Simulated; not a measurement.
# Mg4, r2SCAN: a self-consistent calculation at fixed positions

Program: an electronic-structure code (development build), plane waves with its own PAW datasets. The cell is a slab in vacuum. It was generated, and needn't be a real material.

## Input

Lengths are in Å, energies in eV and positions fractional. Keys for the starting density, mixing and convergence are left out.

```yaml
crystal:
  lattice:
    - [5.357287, 0.0, 0.0]
    - [0.075312, 3.182378, 0.0]
    - [0.0, 0.0, 19.249303]
  atoms:
    - { symbol: Mg, position: [0.246803, 0.492443, 0.056531] }
    - { symbol: Mg, position: [0.172915, 0.949374, 0.194213] }
    - { symbol: Mg, position: [0.698788, 0.03839, 0.095971] }
    - { symbol: Mg, position: [0.679512, 0.47671, 0.255664] }
kpoints:
  mp_grid: { grid: [4, 6, 1], shift: [0.5, 0.0, 0.0] }
magnetization:
  spin_polarized: false
scf:
  occupations: { method: fermi_dirac }
  lower_state_search: "off"
hamiltonian:
  pseudopotentials: { kind: paw }
  xc: r2scan
basis:
  ecutwfc: 500
```

## Result

- Free energy: -7703.9409 eV per cell, -1925.9852 eV per atom (its zero depends on the PAW datasets)
- Energy extrapolated to zero smearing: -7703.9077 eV per cell
- Valence electrons: 40
- k-points at the start of the run: 12
- Spin: not polarised

Electrons near each atom are the smooth valence density's integral over a sphere (radii in Å: Mg 1.40). The spheres may overlap, only waves up to 11 Å⁻¹ are summed, and the values aren't ionic charges.

| Atom | Electrons |
|---|---|
| Mg 1 | 8.79 |
| Mg 2 | 8.78 |
| Mg 3 | 8.78 |
| Mg 4 | 8.71 |

Long-wave Fourier components of the smooth valence density, as its integral over the cell times exp(-iG·r), in electrons:

| h k l | d, Å | Re | Im |
|---|---|---|---|
| 0 0 1 | 19.249 | 20.4 | -28.2 |
| 0 0 2 | 9.625 | -6.16 | -20.6 |
| 0 0 3 | 6.416 | -4.72 | -3.24 |
| 1 0 0 | 5.356 | -2.24 | -0.29 |
| 1 0 1 | 5.160 | 1.58 | -2.77 |
| 1 0 -1 | 5.160 | -2.80 | -5.53 |
| 0 0 4 | 4.812 | 4.62 | -6.77 |
| 1 0 2 | 4.680 | -3.59 | -5.70 |
| 1 0 -2 | 4.680 | 3.08 | -4.95 |
| 1 0 3 | 4.112 | -6.31 | 2.00 |
| 1 0 -3 | 4.112 | 0.47 | 0.47 |
| 0 0 5 | 3.850 | -3.08 | -14.9 |
| 1 0 4 | 3.580 | 3.90 | 4.68 |
| 1 0 -4 | 3.580 | -5.61 | -6.10 |

This state isn't known to be the ground state.
